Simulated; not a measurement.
# RbDyCs2F6, r2SCAN +U: a self-consistent calculation at fixed positions

Program: an electronic-structure code (development build), plane waves with its own PAW datasets. The cell is strained, with displaced atoms. It was generated, and needn't be a real material.

## Input

Lengths are in Å, energies in eV and positions fractional. Keys for the starting density, mixing and convergence are left out.

```yaml
crystal:
  lattice:
    - [-0.102895, 5.04596, 4.804937]
    - [4.739774, -0.021785, 4.723827]
    - [4.827402, 5.052479, -0.109413]
  atoms:
    - { symbol: Rb, position: [0.480058, 0.511025, 0.489303] }
    - { symbol: Dy, position: [0.014389, 0.982323, 0.995128] }
    - { symbol: Cs, position: [0.262391, 0.293564, 0.212353] }
    - { symbol: Cs, position: [0.769256, 0.694203, 0.798673] }
    - { symbol: F, position: [0.760096, 0.236005, 0.201844] }
    - { symbol: F, position: [0.232726, 0.82169, 0.228672] }
    - { symbol: F, position: [0.259744, 0.76381, 0.796825] }
    - { symbol: F, position: [0.766076, 0.205942, 0.811483] }
    - { symbol: F, position: [0.252522, 0.222893, 0.745429] }
    - { symbol: F, position: [0.759342, 0.757814, 0.226231] }
kpoints:
  mp_grid: { grid: [3, 3, 3], shift: [0.0, 0.5, 0.0] }
magnetization:
  spin_polarized: true
scf:
  occupations: { method: methfessel_paxton, width: 0.0552 }
hamiltonian:
  pseudopotentials: { kind: paw }
  xc: r2scan
  hubbard:
    projectors: all-electron-ortho-atomic
    sites: [{ species: Dy, l: f, u_eff: 6.88 }]
    double_counting: amf
basis:
  ecutwfc: 500
```

## Result

- Free energy: -30151.8831 eV per cell, -3015.1883 eV per atom (its zero depends on the PAW datasets)
- Energy extrapolated to zero smearing: -30151.8831 eV per cell
- Valence electrons: 89
- k-points at the start of the run: 14
- Spin: collinear
- Total spin moment of the cell: about 1.0 μB

Electrons near each atom are the smooth valence density's integral over a sphere (radii in Å: Rb 1.40, Dy 1.40, Cs 1.40, F 0.96). The spheres may overlap, only waves up to 11 Å⁻¹ are summed, and the values aren't ionic charges. The spin moments are the program's own, from other spheres that don't overlap.

| Atom | Electrons | Spin moment, μB |
|---|---|---|
| Rb 1 | 7.53 | 0.00 |
| Dy 2 | 17.80 | 0.98 |
| Cs 3 | 6.67 | 0.00 |
| Cs 4 | 6.67 | 0.00 |
| F 5 | 6.73 | 0.00 |
| F 6 | 6.71 | 0.00 |
| F 7 | 6.77 | 0.00 |
| F 8 | 6.72 | 0.00 |
| F 9 | 6.72 | 0.00 |
| F 10 | 6.72 | 0.00 |

Eigenvalues of the Hubbard occupation matrices (spin up; spin down):

- Dy 2 4f: 0.01 0.01 1.00 1.00 1.00 1.00 1.00; 0.00 0.01 0.01 1.00 1.00 1.00 1.00

Long-wave Fourier components of the smooth valence density, as its integral over the cell times exp(-iG·r), in electrons:

| h k l | d, Å | Re | Im |
|---|---|---|---|
| 0 0 1 | 5.740 | 21.4 | -0.47 |
| 1 0 0 | 5.730 | 11.7 | -2.36 |
| 0 1 0 | 5.598 | 13.3 | 1.79 |
| 1 1 1 | 5.566 | 16.0 | -0.26 |
| 1 0 1 | 5.060 | 25.2 | 3.25 |
| 0 1 1 | 4.832 | 24.6 | 1.30 |
| 1 1 0 | 4.816 | 24.2 | -0.83 |
| 1 -1 0 | 3.500 | 15.0 | -4.18 |
| 0 1 -1 | 3.499 | 15.3 | 0.82 |
| 1 1 2 | 3.489 | 17.6 | 7.81 |
| 1 0 -1 | 3.481 | 14.6 | 1.97 |
| 2 1 1 | 3.478 | 13.6 | -0.61 |
| 1 2 1 | 3.346 | 13.6 | -2.63 |
| 1 0 2 | 3.038 | 6.26 | 0.52 |

This state isn't known to be the ground state. An open f shell has many self-consistent states, and a run often ends in a higher one.
